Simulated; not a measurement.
# Zn10Ce2, PBE: a self-consistent calculation at fixed positions

Program: an electronic-structure code (development build), plane waves with its own PAW datasets. The cell matches entry 2310305 of the Crystallography Open Database, at 0.976 times its volume per atom.

## Input

Lengths are in Å, energies in eV and positions fractional. Keys for the starting density, mixing and convergence are left out.

```yaml
crystal:
  lattice:
    - [2.68665364, 4.65341724, 0.0]
    - [-2.68665364, 4.65341724, 4.23084828]
    - [5.37330728, 0.0, 4.23084828]
  atoms:
    - { symbol: Zn, position: [0.0, 0.0, 0.5], spin: 0.0 }
    - { symbol: Zn, position: [0.5, 0.5, 0.0], spin: 0.0 }
    - { symbol: Zn, position: [0.25, 0.25, 0.25], spin: 0.0 }
    - { symbol: Zn, position: [0.75, 0.75, 0.75], spin: 0.0 }
    - { symbol: Zn, position: [0.0, 0.5, 0.0], spin: 0.0 }
    - { symbol: Zn, position: [0.5, 0.0, 0.5], spin: 0.0 }
    - { symbol: Ce, position: [0.0, 0.0, 0.0], spin: 1.0 }
    - { symbol: Ce, position: [0.5, 0.5, 0.5], spin: -1.0 }
    - { symbol: Zn, position: [0.0, 0.6667, 0.3333], spin: 0.0 }
    - { symbol: Zn, position: [0.5, 0.1667, 0.8333], spin: 0.0 }
    - { symbol: Zn, position: [0.49995, 0.83335, 0.16665], spin: 0.0 }
    - { symbol: Zn, position: [0.99995, 0.33335, 0.66665], spin: 0.0 }
kpoints:
  mp_grid: { grid: [4, 3, 3], shift: [0.0, 0.5, 0.5] }
magnetization:
  spin_polarized: true
scf:
  occupations: { method: methfessel_paxton, width: 0.0122 }
hamiltonian:
  pseudopotentials: { kind: paw }
  xc: pbe
basis:
  ecutwfc: 420
```

## Result

- Free energy: -46344.5191 eV per cell, -3862.0433 eV per atom (its zero depends on the PAW datasets)
- Energy extrapolated to zero smearing: -46344.5190 eV per cell
- Valence electrons: 144
- k-points at the start of the run: 19
- Spin: collinear
- Total spin moment of the cell: about 0.0 μB

Electrons near each atom are the smooth valence density's integral over a sphere (radii in Å: Zn 1.40, Ce 1.40). The spheres may overlap, only waves up to 11 Å⁻¹ are summed, and the values aren't ionic charges. The spin moments are the program's own, from other spheres that don't overlap.

| Atom | Electrons | Spin moment, μB |
|---|---|---|
| Zn 1 | 11.42 | 0.00 |
| Zn 2 | 11.42 | 0.00 |
| Zn 3 | 11.42 | 0.00 |
| Zn 4 | 11.42 | 0.00 |
| Zn 5 | 11.42 | 0.00 |
| Zn 6 | 11.42 | 0.00 |
| Ce 7 | 9.23 | 0.74 |
| Ce 8 | 9.23 | -0.73 |
| Zn 9 | 11.43 | 0.00 |
| Zn 10 | 11.43 | 0.00 |
| Zn 11 | 11.43 | 0.00 |
| Zn 12 | 11.43 | 0.00 |

Long-wave Fourier components of the smooth valence density, as its integral over the cell times exp(-iG·r), in electrons:

| h k l | d, Å | Re | Im |
|---|---|---|---|
| 0 1 -1 | 4.653 | -25.1 | 0.01 |
| 1 0 1 | 4.653 | -25.1 | -0.01 |
| 1 1 0 | 4.653 | -25.1 | 0.00 |
| 0 1 1 | 4.231 | -5.63 | 0.00 |
| 0 0 2 | 3.130 | 9.68 | -0.01 |
| 0 2 0 | 3.130 | 9.68 | 0.01 |
| 1 1 2 | 3.130 | 9.68 | -0.01 |
| 1 -1 0 | 3.130 | 9.67 | -0.01 |
| 1 0 -1 | 3.130 | 9.67 | 0.00 |
| 1 2 1 | 3.130 | 9.69 | 0.00 |
| 1 -1 2 | 2.687 | 23.0 | 0.02 |
| 1 2 -1 | 2.687 | 23.0 | -0.01 |
| 2 1 1 | 2.687 | 23.0 | 0.01 |
| 0 2 -2 | 2.327 | 33.8 | 0.01 |

This state isn't known to be the ground state. An open f shell has many self-consistent states, and a run often ends in a higher one.
